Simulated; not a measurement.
# Br6Lu2, a composed functional: a self-consistent calculation at fixed positions

Program: an electronic-structure code (development build), plane waves with its own PAW datasets. The cell is a known structure type with other elements put in, at an estimated volume. It was generated, and needn't be a real material.

## Input

Lengths are in Å, energies in eV and positions fractional. Keys for the starting density, mixing and convergence are left out.

```yaml
crystal:
  lattice:
    - [6.732277, 0.0, 0.0]
    - [-3.366139, 5.830331, 0.0]
    - [-3.366139, 1.943444, 6.454454]
  atoms:
    - { symbol: Br, position: [0.7321, 0.9209, 0.2391] }
    - { symbol: Br, position: [0.0791, 0.5721, 0.2391] }
    - { symbol: Br, position: [0.4279, 0.2679, 0.2391] }
    - { symbol: Br, position: [0.2679, 0.0791, 0.7609] }
    - { symbol: Br, position: [0.9209, 0.4279, 0.7609] }
    - { symbol: Br, position: [0.5721, 0.7321, 0.7609] }
    - { symbol: Lu, position: [0.3336, 0.6664, 0.0008] }
    - { symbol: Lu, position: [0.6664, 0.3336, 0.9992] }
kpoints:
  mp_grid: { grid: [3, 3, 3], shift: [0.0, 0.0, 0.5] }
magnetization:
  spin_polarized: false
scf:
  occupations: { method: fermi_dirac }
  lower_state_search: "off"
hamiltonian:
  pseudopotentials: { kind: paw }
  xc:
    exchange: { pbe: { weight: 1.0, kappa: 0.918, mu: 0.2523 } }
    correlation: lda
basis:
  ecutwfc: 420
```

## Result

- Free energy: -46794.0745 eV per cell, -5849.2593 eV per atom (its zero depends on the PAW datasets)
- Energy extrapolated to zero smearing: -46794.0745 eV per cell
- Valence electrons: 92
- k-points at the start of the run: 6
- Spin: not polarised

Electrons near each atom are the smooth valence density's integral over a sphere (radii in Å: Br 1.40, Lu 1.40). The spheres may overlap, only waves up to 11 Å⁻¹ are summed, and the values aren't ionic charges.

| Atom | Electrons |
|---|---|
| Br 1 | 6.22 |
| Br 2 | 6.22 |
| Br 3 | 6.22 |
| Br 4 | 6.22 |
| Br 5 | 6.22 |
| Br 6 | 6.22 |
| Lu 7 | 22.93 |
| Lu 8 | 22.93 |

Long-wave Fourier components of the smooth valence density, as its integral over the cell times exp(-iG·r), in electrons:

| h k l | d, Å | Re | Im |
|---|---|---|---|
| 0 0 1 | 6.455 | 47.3 | 0.00 |
| 0 1 0 | 5.583 | -23.2 | 0.00 |
| 1 0 0 | 5.583 | -23.2 | 0.00 |
| 1 -1 -1 | 5.583 | -23.2 | 0.00 |
| 1 0 -1 | 4.995 | -21.9 | 0.00 |
| 0 1 1 | 4.995 | -21.9 | 0.00 |
| 1 -1 0 | 4.995 | -21.9 | 0.00 |
| 0 1 -1 | 3.724 | -18.7 | 0.00 |
| 1 0 1 | 3.724 | -18.7 | 0.00 |
| 1 -1 -2 | 3.724 | -18.7 | 0.00 |
| 1 -2 -1 | 3.366 | 26.1 | 0.00 |
| 2 -1 -1 | 3.366 | 26.1 | 0.00 |
| 1 1 0 | 3.366 | 26.1 | 0.00 |
| 0 0 2 | 3.227 | 16.3 | 0.00 |

This state isn't known to be the ground state.
